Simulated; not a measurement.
# Os2Hf2, PBE: a self-consistent calculation at fixed positions

Program: an electronic-structure code (development build), plane waves with its own PAW datasets. The cell is strained, with displaced atoms. It was generated, and needn't be a real material.

## Input

Lengths are in Å, energies in eV and positions fractional. Keys for the starting density, mixing and convergence are left out.

```yaml
crystal:
  lattice:
    - [3.191426, 0.071329, -3.139833]
    - [0.029305, 3.105182, -0.042023]
    - [3.216547, -0.012718, 3.164954]
  atoms:
    - { symbol: Os, position: [0.996011, 0.507667, 0.521037], spin: 2, spin_axis: [1.0, 0.0, 0.0] }
    - { symbol: Os, position: [0.501819, 0.51907, 0.996935], spin: 2, spin_axis: [1.0, 0.0, 0.0] }
    - { symbol: Hf, position: [0.008798, 0.006581, 0.997843] }
    - { symbol: Hf, position: [0.490778, 0.007965, 0.504174] }
kpoints:
  mp_grid: { grid: [4, 6, 4], shift: [0.0, 0.0, 0.0] }
magnetization:
  noncollinear: true
  spin_orbit: false
  spin_spiral: { q: [0.166667, 0.0, 0.0] }
scf:
  occupations: { method: fermi_dirac }
hamiltonian:
  pseudopotentials: { kind: paw }
  xc: pbe
basis:
  ecutwfc: 420
```

## Result

- Free energy: -54213.7306 eV per cell, -13553.4326 eV per atom (its zero depends on the PAW datasets)
- Energy extrapolated to zero smearing: -54213.7199 eV per cell
- Valence electrons: 84
- k-points at the start of the run: 52
- Spin: spinor wavefunctions, with every site's spin moment under 0.01 μB

Electrons near each atom are the smooth valence density's integral over a sphere (radii in Å: Os 1.40, Hf 1.40). The spheres may overlap, only waves up to 11 Å⁻¹ are summed, and the values aren't ionic charges.

| Atom | Electrons |
|---|---|
| Os 1 | 15.17 |
| Os 2 | 15.16 |
| Hf 3 | 24.52 |
| Hf 4 | 24.50 |

Long-wave Fourier components of the smooth valence density, as its integral over the cell times exp(-iG·r), in electrons:

| h k l | d, Å | Re | Im |
|---|---|---|---|
| 0 0 1 | 4.512 | 0.11 | 2.73 |
| 1 0 0 | 4.475 | 0.00 | -1.97 |
| 1 0 1 | 3.204 | 16.9 | 0.79 |
| 1 0 -1 | 3.151 | 16.9 | -0.94 |
| 0 1 0 | 3.104 | 16.8 | -0.04 |
| 1 1 0 | 2.590 | -0.14 | -2.47 |
| 0 1 -1 | 2.565 | 0.03 | 1.21 |
| 0 1 1 | 2.550 | -0.04 | 0.17 |
| 1 -1 0 | 2.513 | 0.06 | -1.58 |
| 0 0 2 | 2.256 | 39.9 | -1.75 |
| 1 1 1 | 2.250 | 39.9 | -3.06 |
| 1 1 -1 | 2.242 | 39.6 | -1.29 |
| 2 0 0 | 2.237 | 39.5 | 0.24 |
| 1 -1 1 | 2.209 | 39.0 | 1.51 |

This state isn't known to be the ground state.
